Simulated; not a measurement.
# Tl4Al2As10, a composed functional: a self-consistent calculation at fixed positions

Program: an electronic-structure code (development build), plane waves with its own PAW datasets. The cell is a slab in vacuum. It was generated, and needn't be a real material.

## Input

Lengths are in Å, energies in eV and positions fractional. Keys for the starting density, mixing and convergence are left out.

```yaml
crystal:
  lattice:
    - [8.443204, 0.0, 0.0]
    - [0.104683, -15.220114, 0.0]
    - [0.0, 0.0, 20.08374086]
  atoms:
    - { symbol: Tl, position: [0.992518, 0.611992, 0.46343427] }
    - { symbol: Tl, position: [0.477336, 0.521835, 0.42833111] }
    - { symbol: Tl, position: [0.013289, 0.249018, 0.56426739] }
    - { symbol: Tl, position: [0.497677, 0.30227, 0.49664157] }
    - { symbol: Al, position: [0.746397, 0.064763, 0.43824449] }
    - { symbol: Al, position: [0.239808, 0.072161, 0.43563701] }
    - { symbol: As, position: [0.765698, 0.930459, 0.49022616] }
    - { symbol: As, position: [0.248329, 0.607491, 0.57677207] }
    - { symbol: As, position: [0.769114, 0.6149, 0.57568806] }
    - { symbol: As, position: [0.257746, 0.935457, 0.4856781] }
    - { symbol: As, position: [8.4e-05, 0.061777, 0.46818665] }
    - { symbol: As, position: [0.490736, 0.059196, 0.42322793] }
    - { symbol: As, position: [0.720951, 0.106239, 0.53999741] }
    - { symbol: As, position: [0.211057, 0.432325, 0.52446582] }
    - { symbol: As, position: [0.299922, 0.112964, 0.53852636] }
    - { symbol: As, position: [0.786761, 0.439008, 0.5178461] }
kpoints:
  mp_grid: { grid: [2, 2, 1], shift: [0.0, 0.0, 0.0] }
magnetization:
  spin_polarized: false
scf:
  occupations: { method: cold, width: 0.023 }
  lower_state_search: "off"
hamiltonian:
  pseudopotentials: { kind: paw }
  xc: { exchange: { b88: 0.69, rpw86: 0.31 }, correlation: vwn5 }
efield:
  axis: 3
  dipole_correction: true
basis:
  ecutwfc: 420
```

## Result

- Free energy: -96595.5556 eV per cell, -6037.2222 eV per atom (its zero depends on the PAW datasets)
- Energy extrapolated to zero smearing: -96595.5554 eV per cell
- Valence electrons: 208
- k-points at the start of the run: 4
- Spin: not polarised

Electrons near each atom are the smooth valence density's integral over a sphere (radii in Å: Tl 1.40, Al 1.40, As 1.40). The spheres may overlap, only waves up to 11 Å⁻¹ are summed, and the values aren't ionic charges.

| Atom | Electrons |
|---|---|
| Tl 1 | 11.20 |
| Tl 2 | 11.14 |
| Tl 3 | 11.15 |
| Tl 4 | 11.16 |
| Al 5 | 3.04 |
| Al 6 | 3.10 |
| As 7 | 13.83 |
| As 8 | 13.55 |
| As 9 | 13.56 |
| As 10 | 13.80 |
| As 11 | 14.30 |
| As 12 | 14.25 |
| As 13 | 13.98 |
| As 14 | 13.67 |
| As 15 | 13.93 |
| As 16 | 13.64 |

Long-wave Fourier components of the smooth valence density, as its integral over the cell times exp(-iG·r), in electrons:

| h k l | d, Å | Re | Im |
|---|---|---|---|
| 0 0 1 | 20.084 | -196 | 6.97 |
| 0 1 0 | 15.220 | 6.28 | -27.0 |
| 0 1 1 | 12.130 | -6.51 | 13.0 |
| 0 1 -1 | 12.130 | -8.51 | 40.3 |
| 0 0 2 | 10.042 | 162 | -12.8 |
| 1 0 0 | 8.443 | 2.43 | -2.72 |
| 0 1 2 | 8.382 | 7.50 | -1.58 |
| 0 1 -2 | 8.382 | 13.9 | -49.0 |
| 1 0 1 | 7.783 | -4.20 | 12.9 |
| 1 0 -1 | 7.783 | -2.98 | -8.47 |
| 0 2 0 | 7.610 | 63.9 | -44.1 |
| 1 1 0 | 7.405 | -8.95 | 9.59 |
| 1 -1 0 | 7.362 | -2.76 | -7.09 |
| 0 2 1 | 7.116 | -53.7 | 25.3 |

This state isn't known to be the ground state.
